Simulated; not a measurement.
# Zn2I4Ru, LDA: a self-consistent calculation at fixed positions

Program: an electronic-structure code (development build), plane waves with its own PAW datasets. The cell is a crystal's, with a point defect. It was generated, and needn't be a real material.

## Input

Lengths are in Å, energies in eV and positions fractional. Keys for the starting density, mixing and convergence are left out.

```yaml
crystal:
  lattice:
    - [6.631343, 3.747963, -0.000226]
    - [-2.268558, 3.848613, -0.010291]
    - [-2.231017, 1.284507, 7.394415]
  atoms:
    - { symbol: Zn, position: [0.995284, 0.003641, 0.009803] }
    - { symbol: Zn, position: [0.502173, 0.523206, 0.988614] }
    - { symbol: I, position: [0.114805, 0.622492, 0.744715] }
    - { symbol: I, position: [0.639859, 0.129582, 0.751177] }
    - { symbol: I, position: [0.375788, 0.922209, 0.240578] }
    - { symbol: I, position: [0.872564, 0.352872, 0.249782] }
    - { symbol: Ru, position: [0.689646, 0.735489, 0.489259] }
kpoints:
  mp_grid: { grid: [3, 4, 3], shift: [0.0, 0.5, 0.0] }
magnetization:
  spin_polarized: false
scf:
  occupations: { method: gaussian, width: 0.0675 }
  lower_state_search: "off"
hamiltonian:
  pseudopotentials: { kind: paw }
  xc: lda
basis:
  ecutwfc: 420
```

## Result

- Free energy: -41670.3568 eV per cell, -5952.9081 eV per atom (its zero depends on the PAW datasets)
- Energy extrapolated to zero smearing: -41670.3460 eV per cell
- Valence electrons: 108
- k-points at the start of the run: 18
- Spin: not polarised

Electrons near each atom are the smooth valence density's integral over a sphere (radii in Å: Zn 1.40, I 1.40, Ru 1.40). The spheres may overlap, only waves up to 11 Å⁻¹ are summed, and the values aren't ionic charges.

| Atom | Electrons |
|---|---|
| Zn 1 | 10.80 |
| Zn 2 | 10.81 |
| I 3 | 15.00 |
| I 4 | 14.98 |
| I 5 | 15.02 |
| I 6 | 14.98 |
| Ru 7 | 14.59 |

Long-wave Fourier components of the smooth valence density, as its integral over the cell times exp(-iG·r), in electrons:

| h k l | d, Å | Re | Im |
|---|---|---|---|
| 1 0 0 | 7.506 | -3.86 | 15.9 |
| 0 0 1 | 7.399 | 8.11 | -0.82 |
| 1 0 -1 | 5.781 | 4.49 | -13.3 |
| 1 0 1 | 4.873 | 3.43 | -11.0 |
| 0 1 0 | 4.282 | 2.12 | 8.79 |
| 0 1 1 | 4.271 | -0.92 | -16.2 |
| 1 -1 -1 | 3.823 | 9.20 | -0.51 |
| 1 1 0 | 3.770 | 7.14 | -6.03 |
| 2 0 0 | 3.753 | 9.45 | -7.25 |
| 0 0 2 | 3.700 | -17.5 | -0.33 |
| 1 -1 0 | 3.671 | -17.2 | 3.18 |
| 1 1 1 | 3.610 | -17.9 | 5.58 |
| 2 0 -1 | 3.602 | -19.4 | 8.73 |
| 1 0 -2 | 3.566 | -2.34 | 11.7 |

This state isn't known to be the ground state.
